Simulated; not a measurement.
# Sr2Ni2Bi2, r2SCAN +U: a self-consistent calculation at fixed positions

Program: an electronic-structure code (development build), plane waves with its own PAW datasets. The cell is disordered. It was generated, and needn't be a real material.

## Input

Lengths are in Å, energies in eV and positions fractional. Keys for the starting density, mixing and convergence are left out.

```yaml
crystal:
  lattice:
    - [5.412933, -0.409446, 0.382829]
    - [0.569706, 5.782446, -0.394009]
    - [0.655556, -0.408318, 5.501433]
  atoms:
    - { symbol: Sr, position: [0.512611, 0.564187, 0.118042] }
    - { symbol: Sr, position: [0.116927, 0.088494, 0.113306] }
    - { symbol: Ni, position: [0.455671, 0.625075, 0.64046] }
    - { symbol: Ni, position: [0.355216, 0.172486, 0.579926] }
    - { symbol: Bi, position: [0.834567, 0.215078, 0.681715] }
    - { symbol: Bi, position: [0.954102, 0.650092, 0.40915] }
kpoints:
  mp_grid: { grid: [4, 3, 4], shift: [0.0, 0.5, 0.5] }
magnetization:
  spin_polarized: false
scf:
  occupations: { method: fermi_dirac }
  lower_state_search: "off"
hamiltonian:
  pseudopotentials: { kind: paw }
  xc: r2scan
  hubbard:
    projectors: all-electron-ortho-atomic
    sites: [{ species: Ni, l: d, u: 3.68, j: 0.51 }]
basis:
  ecutwfc: 500
```

## Result

- Free energy: -43619.1414 eV per cell, -7269.8569 eV per atom (its zero depends on the PAW datasets)
- Energy extrapolated to zero smearing: -43619.0714 eV per cell
- Valence electrons: 86
- k-points at the start of the run: 24
- Spin: not polarised

Electrons near each atom are the smooth valence density's integral over a sphere (radii in Å: Sr 1.40, Ni 1.38, Bi 1.40). The spheres may overlap, only waves up to 11 Å⁻¹ are summed, and the values aren't ionic charges.

| Atom | Electrons |
|---|---|
| Sr 1 | 8.13 |
| Sr 2 | 8.08 |
| Ni 3 | 17.35 |
| Ni 4 | 17.35 |
| Bi 5 | 12.91 |
| Bi 6 | 12.96 |

Eigenvalues of the Hubbard occupation matrices (for one spin):

- Ni 3 3d: 0.88 0.90 0.93 0.94 0.96
- Ni 4 3d: 0.83 0.93 0.94 0.95 0.96

Long-wave Fourier components of the smooth valence density, as its integral over the cell times exp(-iG·r), in electrons:

| h k l | d, Å | Re | Im |
|---|---|---|---|
| 0 1 0 | 5.770 | -9.15 | -6.03 |
| 0 0 1 | 5.402 | -29.1 | 15.2 |
| 1 0 0 | 5.335 | -10.2 | -8.11 |
| 0 1 -1 | 4.238 | -7.12 | 0.47 |
| 1 0 1 | 4.235 | 6.20 | -11.3 |
| 1 1 0 | 4.005 | 7.03 | -10.4 |
| 1 -1 0 | 3.834 | 14.4 | -2.30 |
| 0 1 1 | 3.703 | 14.7 | 2.11 |
| 1 -1 1 | 3.535 | -9.99 | 5.76 |
| 1 0 -1 | 3.470 | 5.73 | 19.6 |
| 1 1 1 | 3.304 | 15.9 | 3.50 |
| 1 1 -1 | 3.137 | 6.16 | -15.9 |
| 0 2 0 | 2.885 | -11.8 | -42.2 |
| 1 -1 -1 | 2.834 | 12.5 | 8.83 |

This state isn't known to be the ground state.
